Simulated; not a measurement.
# LiSm2CoO5, PBE: a self-consistent calculation at fixed positions

Program: an electronic-structure code (development build), plane waves with its own PAW datasets. The cell is a known structure type with other elements put in, then strained and with its atoms displaced. It was generated, and needn't be a real material.

## Input

Lengths are in Å, energies in eV and positions fractional. Keys for the starting density, mixing and convergence are left out.

```yaml
crystal:
  lattice:
    - [0.004796, 5.610512, 0.008079]
    - [3.594985, 0.003078, -0.000486]
    - [1.800641, 2.798786, -5.555006]
  atoms:
    - { symbol: Li, position: [0.003559, 0.999174, 0.004823] }
    - { symbol: Sm, position: [0.703091, 0.204849, 0.597104] }
    - { symbol: Sm, position: [0.289036, 0.781319, 0.407039] }
    - { symbol: Co, position: [0.495352, 0.503745, 0.014114] }
    - { symbol: O, position: [0.484533, 0.95924, 0.01035] }
    - { symbol: O, position: [0.104626, 0.392761, 0.298012] }
    - { symbol: O, position: [0.572867, 0.362988, 0.292933] }
    - { symbol: O, position: [0.888227, 0.647737, 0.700027] }
    - { symbol: O, position: [0.402201, 0.67235, 0.716541] }
kpoints:
  mp_grid: { grid: [4, 5, 3], shift: [0.0, 0.0, 0.5] }
magnetization:
  spin_polarized: false
scf:
  occupations: { method: fermi_dirac }
  lower_state_search: "off"
hamiltonian:
  pseudopotentials: { kind: paw }
  xc: pbe
basis:
  ecutwfc: 420
```

## Result

- Free energy: -24655.1857 eV per cell, -2739.4651 eV per atom (its zero depends on the PAW datasets)
- Energy extrapolated to zero smearing: -24654.5530 eV per cell
- Valence electrons: 82
- k-points at the start of the run: 31
- Spin: not polarised

Electrons near each atom are the smooth valence density's integral over a sphere (radii in Å: Li 1.40, Sm 1.40, Co 1.39, O 0.95). The spheres may overlap, only waves up to 11 Å⁻¹ are summed, and the values aren't ionic charges.

| Atom | Electrons |
|---|---|
| Li 1 | 2.23 |
| Sm 2 | 14.01 |
| Sm 3 | 14.12 |
| Co 4 | 17.95 |
| O 5 | 5.90 |
| O 6 | 5.69 |
| O 7 | 5.69 |
| O 8 | 5.68 |
| O 9 | 5.65 |

Long-wave Fourier components of the smooth valence density, as its integral over the cell times exp(-iG·r), in electrons:

| h k l | d, Å | Re | Im |
|---|---|---|---|
| 0 0 1 | 5.559 | -4.27 | -1.43 |
| 1 0 0 | 5.015 | -25.6 | -1.76 |
| 1 0 1 | 5.003 | -27.5 | 0.60 |
| 0 1 1 | 3.421 | -10.8 | 4.02 |
| 0 1 0 | 3.420 | -14.3 | 3.24 |
| 1 0 -1 | 3.096 | -0.97 | -1.95 |
| 1 0 2 | 3.088 | 1.35 | 1.86 |
| 1 1 1 | 3.029 | -4.14 | -3.64 |
| 1 -1 0 | 3.025 | -8.02 | 1.59 |
| 2 0 1 | 2.805 | 17.3 | -0.88 |
| 0 0 2 | 2.779 | 9.12 | -2.58 |
| 1 1 0 | 2.661 | 22.2 | 0.10 |
| 1 -1 -1 | 2.659 | 21.7 | 2.59 |
| 1 1 2 | 2.659 | 20.0 | -2.48 |

This state isn't known to be the ground state.
